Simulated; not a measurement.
# Cu6S8P2, PBE: a self-consistent calculation at fixed positions

Program: an electronic-structure code (development build), plane waves with its own PAW datasets. The cell is a known structure type with other elements put in, then strained and with its atoms displaced. It was generated, and needn't be a real material.

## Input

Lengths are in Å, energies in eV and positions fractional. Keys for the starting density, mixing and convergence are left out.

```yaml
crystal:
  lattice:
    - [6.389911, 0.000335, -0.000891]
    - [0.000385, 7.349906, 0.001064]
    - [-0.000853, 0.000885, 6.104603]
  atoms:
    - { symbol: Cu, position: [0.159147, 0.997246, 0.496794] }
    - { symbol: Cu, position: [0.833677, 0.496975, 0.996326] }
    - { symbol: S, position: [0.333331, 0.257609, 0.368464] }
    - { symbol: S, position: [0.668128, 0.249491, 0.871849] }
    - { symbol: S, position: [0.667699, 0.754421, 0.87488] }
    - { symbol: S, position: [0.329682, 0.741374, 0.364748] }
    - { symbol: P, position: [0.826125, 0.005901, 0.993522] }
    - { symbol: P, position: [0.181761, 0.499289, 0.49433] }
    - { symbol: Cu, position: [0.333438, 0.249272, 0.991399] }
    - { symbol: Cu, position: [0.663863, 0.254301, 0.489546] }
    - { symbol: Cu, position: [0.669447, 0.746836, 0.490868] }
    - { symbol: Cu, position: [0.335473, 0.757635, 0.991341] }
    - { symbol: S, position: [0.832488, 0.999082, 0.360817] }
    - { symbol: S, position: [0.173435, 0.498588, 0.854544] }
    - { symbol: S, position: [0.142945, 0.994515, 0.874446] }
    - { symbol: S, position: [0.861093, 0.499389, 0.37037] }
kpoints:
  mp_grid: { grid: [3, 3, 3], shift: [0.0, 0.0, 0.0] }
magnetization:
  spin_polarized: false
scf:
  occupations: { method: fermi_dirac }
  lower_state_search: "off"
hamiltonian:
  pseudopotentials: { kind: paw }
  xc: pbe
basis:
  ecutwfc: 420
```

## Result

- Free energy: -48482.9343 eV per cell, -3030.1834 eV per atom (its zero depends on the PAW datasets)
- Energy extrapolated to zero smearing: -48482.9208 eV per cell
- Valence electrons: 172
- k-points at the start of the run: 14
- Spin: not polarised

Electrons near each atom are the smooth valence density's integral over a sphere (radii in Å: Cu 1.40, S 1.32, P 1.39). The spheres may overlap, only waves up to 11 Å⁻¹ are summed, and the values aren't ionic charges.

| Atom | Electrons |
|---|---|
| Cu 1 | 18.76 |
| Cu 2 | 18.80 |
| S 3 | 5.53 |
| S 4 | 5.53 |
| S 5 | 5.48 |
| S 6 | 5.52 |
| P 7 | 4.88 |
| P 8 | 4.96 |
| Cu 9 | 18.81 |
| Cu 10 | 18.80 |
| Cu 11 | 18.76 |
| Cu 12 | 18.87 |
| S 13 | 5.50 |
| S 14 | 5.50 |
| S 15 | 5.53 |
| S 16 | 5.50 |

Long-wave Fourier components of the smooth valence density, as the integral over the cell of the density times exp(-iG·r), in electrons:

| h k l | d, Å | Re | Im |
|---|---|---|---|
| 0 1 0 | 7.350 | -0.28 | -0.07 |
| 1 0 0 | 6.390 | -12.5 | 0.29 |
| 0 0 1 | 6.105 | 0.23 | -0.45 |
| 1 1 0 | 4.822 | 1.26 | -22.8 |
| 1 -1 0 | 4.822 | 0.63 | -23.7 |
| 0 1 1 | 4.697 | -24.9 | -1.03 |
| 0 1 -1 | 4.695 | -24.7 | -0.04 |
| 1 0 -1 | 4.415 | -3.35 | -23.0 |
| 1 0 1 | 4.413 | 1.32 | -22.8 |
| 1 -1 -1 | 3.785 | -14.7 | 0.16 |
| 1 1 -1 | 3.784 | -14.2 | -1.77 |
| 1 1 1 | 3.784 | -13.9 | -1.89 |
| 1 -1 1 | 3.783 | -14.7 | 0.35 |
| 0 2 0 | 3.675 | -26.9 | 3.08 |

This state isn't known to be the ground state.
